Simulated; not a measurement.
# SmNa7Cl8, r2SCAN: a self-consistent calculation at fixed positions

Program: an electronic-structure code (development build), plane waves with its own PAW datasets. The cell is a crystal's, with a point defect. It was generated, and needn't be a real material.

## Input

Lengths are in Å, energies in eV and positions fractional. Keys for the starting density, mixing and convergence are left out.

```yaml
crystal:
  lattice:
    - [0.0, 5.71371532, 5.71371532]
    - [5.71371532, 0.0, 5.71371532]
    - [5.71371532, 5.71371532, 0.0]
  atoms:
    - { symbol: Sm, position: [0.0, 0.0, 0.0] }
    - { symbol: Na, position: [0.0, 0.0, 0.5] }
    - { symbol: Na, position: [0.0, 0.5, 0.0] }
    - { symbol: Na, position: [0.0, 0.5, 0.5] }
    - { symbol: Na, position: [0.5, 0.0, 0.0] }
    - { symbol: Na, position: [0.5, 0.0, 0.5] }
    - { symbol: Na, position: [0.5, 0.5, 0.0] }
    - { symbol: Na, position: [0.5, 0.5, 0.5] }
    - { symbol: Cl, position: [0.25, 0.25, 0.25] }
    - { symbol: Cl, position: [0.25, 0.25, 0.75] }
    - { symbol: Cl, position: [0.25, 0.75, 0.25] }
    - { symbol: Cl, position: [0.25, 0.75, 0.75] }
    - { symbol: Cl, position: [0.75, 0.25, 0.25] }
    - { symbol: Cl, position: [0.75, 0.25, 0.75] }
    - { symbol: Cl, position: [0.75, 0.75, 0.25] }
    - { symbol: Cl, position: [0.75, 0.75, 0.75] }
kpoints:
  mp_grid: { grid: [3, 3, 3], shift: [0.0, 0.0, 0.0] }
magnetization:
  spin_polarized: true
  initial_magnetization: 6.0
scf:
  occupations: { method: fermi_dirac }
hamiltonian:
  pseudopotentials: { kind: paw }
  xc: r2scan
basis:
  ecutwfc: 500
total_charge: 1
```

## Result

- Free energy: -27386.2223 eV per cell, -1711.6389 eV per atom (its zero depends on the PAW datasets)
- Energy extrapolated to zero smearing: -27386.2104 eV per cell
- Valence electrons: 134
- k-points at the start of the run: 14 (the crystal's symmetry wasn't imposed)
- Spin: collinear
- Total spin moment of the cell: about 6.0 μB

Electrons near each atom are the smooth valence density's integral over a sphere (radii in Å: Sm 1.40, Na 1.40, Cl 1.28). The spheres may overlap, only waves up to 11 Å⁻¹ are summed, and the values aren't ionic charges. The spin moments are the program's own, from other spheres that don't overlap.

| Atom | Electrons | Spin moment, μB |
|---|---|---|
| Sm 1 | 13.78 | 5.83 |
| Na 2 | 8.21 | 0.00 |
| Na 3 | 8.21 | 0.00 |
| Na 4 | 8.21 | 0.00 |
| Na 5 | 8.21 | 0.00 |
| Na 6 | 8.21 | 0.00 |
| Na 7 | 8.21 | 0.00 |
| Na 8 | 8.20 | 0.00 |
| Cl 9 | 6.23 | 0.00 |
| Cl 10 | 6.25 | -0.01 |
| Cl 11 | 6.25 | -0.01 |
| Cl 12 | 6.25 | -0.01 |
| Cl 13 | 6.25 | -0.01 |
| Cl 14 | 6.25 | -0.01 |
| Cl 15 | 6.25 | -0.01 |
| Cl 16 | 6.23 | 0.00 |

Long-wave Fourier components of the smooth valence density, as its integral over the cell times exp(-iG·r), in electrons:

| h k l | d, Å | Re | Im |
|---|---|---|---|
| 0 0 1 | 6.598 | 5.43 | 0.00 |
| 0 1 0 | 6.598 | 5.44 | 0.00 |
| 1 0 0 | 6.598 | 5.43 | 0.00 |
| 1 1 1 | 6.598 | 5.43 | 0.00 |
| 0 1 1 | 5.714 | 4.89 | 0.00 |
| 1 0 1 | 5.714 | 4.89 | 0.00 |
| 1 1 0 | 5.714 | 4.89 | 0.00 |
| 0 1 -1 | 4.040 | 3.76 | 0.00 |
| 1 0 -1 | 4.040 | 3.75 | 0.00 |
| 1 1 2 | 4.040 | 3.75 | 0.00 |
| 1 2 1 | 4.040 | 3.76 | 0.00 |
| 1 -1 0 | 4.040 | 3.76 | 0.00 |
| 2 1 1 | 4.040 | 3.75 | 0.00 |
| 0 1 2 | 3.446 | 2.96 | 0.00 |

This state isn't known to be the ground state. An open f shell has many self-consistent states, and a run often ends in a higher one.
